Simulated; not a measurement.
# Fe2Li2Ga2, PBE: a self-consistent calculation at fixed positions

Program: an electronic-structure code (development build), plane waves with its own PAW datasets. The cell is a known structure type with other elements put in, at an estimated volume. It was generated, and needn't be a real material.

## Input

Lengths are in Å, energies in eV and positions fractional. Keys for the starting density, mixing and convergence are left out.

```yaml
crystal:
  lattice:
    - [3.66028, 0.0, 0.0]
    - [0.0, 3.66028, 0.0]
    - [0.0, 0.0, 6.154427]
  atoms:
    - { symbol: Fe, position: [0.0, 0.0, 0.0] }
    - { symbol: Fe, position: [0.5, 0.5, 0.0] }
    - { symbol: Li, position: [0.5, 0.0, 0.76] }
    - { symbol: Li, position: [0.0, 0.5, 0.24] }
    - { symbol: Ga, position: [0.5, 0.0, 0.24] }
    - { symbol: Ga, position: [0.0, 0.5, 0.76] }
kpoints:
  mp_grid: { grid: [5, 5, 3], shift: [0.5, 0.5, 0.0] }
magnetization:
  spin_polarized: false
scf:
  occupations: { method: fermi_dirac, width: 0.026 }
  lower_state_search: "off"
hamiltonian:
  pseudopotentials: { kind: paw }
  xc: pbe
basis:
  ecutwfc: 420
```

## Result

- Free energy: -16934.6019 eV per cell, -2822.4337 eV per atom (its zero depends on the PAW datasets)
- Energy extrapolated to zero smearing: -16934.5868 eV per cell
- Valence electrons: 64
- k-points at the start of the run: 12
- Spin: not polarised

Electrons near each atom are the smooth valence density's integral over a sphere (radii in Å: Fe 1.40, Li 1.40, Ga 1.40). The spheres may overlap, only waves up to 11 Å⁻¹ are summed, and the values aren't ionic charges.

| Atom | Electrons |
|---|---|
| Fe 1 | 16.21 |
| Fe 2 | 16.21 |
| Li 3 | 3.48 |
| Li 4 | 3.48 |
| Ga 5 | 12.39 |
| Ga 6 | 12.39 |

Long-wave Fourier components of the smooth valence density, as its integral over the cell times exp(-iG·r), in electrons:

| h k l | d, Å | Re | Im |
|---|---|---|---|
| 0 0 1 | 6.154 | 31.2 | 0.00 |
| 0 1 1 | 3.146 | 0.00 | -14.7 |
| 0 1 -1 | 3.146 | 0.00 | 14.7 |
| 1 0 1 | 3.146 | 0.00 | 14.7 |
| 1 0 -1 | 3.146 | 0.00 | -14.7 |
| 0 0 2 | 3.077 | 1.12 | 0.00 |
| 1 1 0 | 2.588 | 0.91 | 0.00 |
| 1 -1 0 | 2.588 | 0.91 | 0.00 |
| 1 1 1 | 2.386 | 18.2 | 0.00 |
| 1 1 -1 | 2.386 | 18.2 | 0.00 |
| 1 -1 1 | 2.386 | 18.2 | 0.00 |
| 1 -1 -1 | 2.386 | 18.2 | 0.00 |
| 0 1 2 | 2.355 | 0.00 | -1.58 |
| 0 1 -2 | 2.355 | 0.00 | 1.58 |

This state isn't known to be the ground state.
